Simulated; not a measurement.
# Mg4Ti4O12, PBE +U: a self-consistent calculation at fixed positions

Program: an electronic-structure code (development build), plane waves with its own PAW datasets. The cell matches entry 9010587 of the Crystallography Open Database, at 0.977 times its volume per atom.

## Input

Lengths are in Å, energies in eV and positions fractional. Keys for the starting density, mixing and convergence are left out.

```yaml
crystal:
  lattice:
    - [0.0, 2.8968927, 9.1972285]
    - [5.01757756, 0.0, 0.0]
    - [0.0, -2.89690263, 4.59861425]
  atoms:
    - { symbol: Mg, position: [0.35986, 0.0, 0.35986] }
    - { symbol: Mg, position: [0.85986, 0.5, 0.35986] }
    - { symbol: Mg, position: [0.14014, 0.5, 0.64014] }
    - { symbol: Mg, position: [0.64014, 0.0, 0.64014] }
    - { symbol: Ti, position: [0.1459, 0.0, 0.1459] }
    - { symbol: Ti, position: [0.6459, 0.5, 0.1459] }
    - { symbol: Ti, position: [0.3541, 0.5, 0.8541] }
    - { symbol: Ti, position: [0.8541, 0.0, 0.8541] }
    - { symbol: O, position: [0.256455, 0.308445, 0.22434] }
    - { symbol: O, position: [0.756455, 0.808445, 0.22434] }
    - { symbol: O, position: [0.39462, 0.82972, 0.94801] }
    - { symbol: O, position: [0.89462, 0.32972, 0.94801] }
    - { symbol: O, position: [0.086175, 0.861835, 0.5649] }
    - { symbol: O, position: [0.586175, 0.361835, 0.5649] }
    - { symbol: O, position: [0.243545, 0.191555, 0.77566] }
    - { symbol: O, position: [0.743545, 0.691555, 0.77566] }
    - { symbol: O, position: [0.10538, 0.67028, 0.05199] }
    - { symbol: O, position: [0.60538, 0.17028, 0.05199] }
    - { symbol: O, position: [0.413825, 0.638165, 0.4351] }
    - { symbol: O, position: [0.913825, 0.138165, 0.4351] }
kpoints:
  mp_grid: { grid: [3, 4, 4], shift: [0.5, 0.0, 0.5] }
magnetization:
  spin_polarized: false
scf:
  occupations: { method: fermi_dirac }
hamiltonian:
  pseudopotentials: { kind: paw }
  xc: pbe
  hubbard:
    projectors: all-electron-ortho-atomic
    sites: [{ species: Ti, l: d, u: 7.09, j: 0.85 }]
basis:
  ecutwfc: 420
```

## Result

- Free energy: -24511.0426 eV per cell, -1225.5521 eV per atom (its zero depends on the PAW datasets)
- Energy extrapolated to zero smearing: -24511.0426 eV per cell
- Valence electrons: 160
- k-points at the start of the run: 24
- Spin: not polarised

Electrons near each atom are the smooth valence density's integral over a sphere (radii in Å: Mg 1.40, Ti 1.40, O 0.95). The spheres may overlap, only waves up to 11 Å⁻¹ are summed, and the values aren't ionic charges.

| Atom | Electrons |
|---|---|
| Mg 1 | 9.69 |
| Mg 2 | 9.69 |
| Mg 3 | 9.69 |
| Mg 4 | 9.69 |
| Ti 5 | 12.17 |
| Ti 6 | 12.17 |
| Ti 7 | 12.17 |
| Ti 8 | 12.17 |
| O 9 | 5.84 |
| O 10 | 5.84 |
| O 11 | 5.84 |
| O 12 | 5.84 |
| O 13 | 5.84 |
| O 14 | 5.84 |
| O 15 | 5.84 |
| O 16 | 5.84 |
| O 17 | 5.84 |
| O 18 | 5.84 |
| O 19 | 5.84 |
| O 20 | 5.84 |

Eigenvalues of the Hubbard occupation matrices (for one spin):

- Ti 5 3d: 0.15 0.15 0.15 0.30 0.30
- Ti 6 3d: 0.15 0.15 0.15 0.30 0.30
- Ti 7 3d: 0.15 0.15 0.15 0.30 0.30
- Ti 8 3d: 0.15 0.15 0.15 0.30 0.30

Long-wave Fourier components of the smooth valence density, as its integral over the cell times exp(-iG·r), in electrons:

| h k l | d, Å | Re | Im |
|---|---|---|---|
| 2 0 1 | 4.599 | -9.94 | 0.00 |
| 0 0 1 | 4.145 | 4.72 | 0.00 |
| 1 1 0 | 4.145 | 4.72 | 0.00 |
| 1 -1 0 | 4.145 | 4.72 | 0.00 |
| 1 1 1 | 3.677 | -20.0 | 0.00 |
| 1 -1 1 | 3.677 | -20.0 | 0.00 |
| 2 0 0 | 3.677 | -20.0 | 0.00 |
| 2 0 2 | 2.701 | -43.4 | 0.00 |
| 3 1 1 | 2.701 | -43.4 | 0.00 |
| 3 -1 1 | 2.701 | -43.4 | 0.00 |
| 0 2 0 | 2.509 | 27.4 | 0.00 |
| 1 1 -1 | 2.509 | 27.4 | 0.00 |
| 1 -1 -1 | 2.509 | 27.4 | 0.00 |
| 3 1 2 | 2.329 | 2.64 | 0.00 |

This state isn't known to be the ground state.
